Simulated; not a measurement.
# LaMgC2O6, r2SCAN: a self-consistent calculation at fixed positions

Program: an electronic-structure code (development build), plane waves with its own PAW datasets. The cell is a known structure type with other elements put in, then strained and with its atoms displaced. It was generated, and needn't be a real material.

## Input

Lengths are in Å, energies in eV and positions fractional. Keys for the starting density, mixing and convergence are left out.

```yaml
crystal:
  lattice:
    - [4.843156, -0.036236, -0.020773]
    - [-2.45296, 4.324594, 0.058078]
    - [-0.002175, -2.809753, 5.479658]
  atoms:
    - { symbol: La, position: [0.003256, 0.001773, 0.000431] }
    - { symbol: Mg, position: [0.497148, 0.004762, 0.503889] }
    - { symbol: C, position: [0.238066, 0.479876, 0.724206] }
    - { symbol: C, position: [0.756686, 0.515974, 0.269067] }
    - { symbol: O, position: [0.486874, 0.445972, 0.735833] }
    - { symbol: O, position: [0.284627, 0.770858, 0.735156] }
    - { symbol: O, position: [0.960182, 0.240652, 0.730156] }
    - { symbol: O, position: [0.513282, 0.550757, 0.271175] }
    - { symbol: O, position: [0.721731, 0.228046, 0.268091] }
    - { symbol: O, position: [0.034792, 0.754855, 0.264882] }
kpoints:
  mp_grid: { grid: [5, 5, 3], shift: [0.0, 0.5, 0.0] }
magnetization:
  spin_polarized: false
scf:
  occupations: { method: fermi_dirac, width: 0.018 }
  lower_state_search: "off"
hamiltonian:
  pseudopotentials: { kind: paw }
  xc: r2scan
basis:
  ecutwfc: 500
```

## Result

- Free energy: -12111.5754 eV per cell, -1211.1575 eV per atom (its zero depends on the PAW datasets)
- Energy extrapolated to zero smearing: -12111.5734 eV per cell
- Valence electrons: 65
- k-points at the start of the run: 38
- Spin: not polarised

Electrons near each atom are the smooth valence density's integral over a sphere (radii in Å: La 1.40, Mg 1.40, C 1.06, O 0.95). The spheres may overlap, only waves up to 11 Å⁻¹ are summed, and the values aren't ionic charges.

| Atom | Electrons |
|---|---|
| La 1 | 8.22 |
| Mg 2 | 9.29 |
| C 3 | 5.79 |
| C 4 | 5.82 |
| O 5 | 6.00 |
| O 6 | 5.98 |
| O 7 | 6.03 |
| O 8 | 6.04 |
| O 9 | 5.94 |
| O 10 | 6.03 |

Long-wave Fourier components of the smooth valence density, as its integral over the cell times exp(-iG·r), in electrons:

| h k l | d, Å | Re | Im |
|---|---|---|---|
| 0 0 1 | 5.510 | -5.42 | 0.20 |
| 0 1 -1 | 4.144 | -4.18 | 0.08 |
| 1 -1 0 | 4.132 | -3.80 | -0.30 |
| 1 0 0 | 4.069 | -3.86 | -0.05 |
| 0 1 0 | 3.853 | 0.64 | -0.48 |
| 1 -1 1 | 3.750 | 0.45 | -0.25 |
| 1 0 -1 | 3.735 | 0.22 | 0.37 |
| 1 -1 -1 | 2.989 | 22.2 | 0.21 |
| 1 0 1 | 2.949 | 22.3 | -0.38 |
| 0 1 -2 | 2.949 | 22.2 | 0.35 |
| 0 0 2 | 2.755 | -18.1 | -0.24 |
| 0 1 1 | 2.651 | 0.87 | 0.62 |
| 1 0 -2 | 2.592 | 0.32 | -0.04 |
| 1 -1 2 | 2.586 | 0.33 | 0.20 |

This state isn't known to be the ground state.
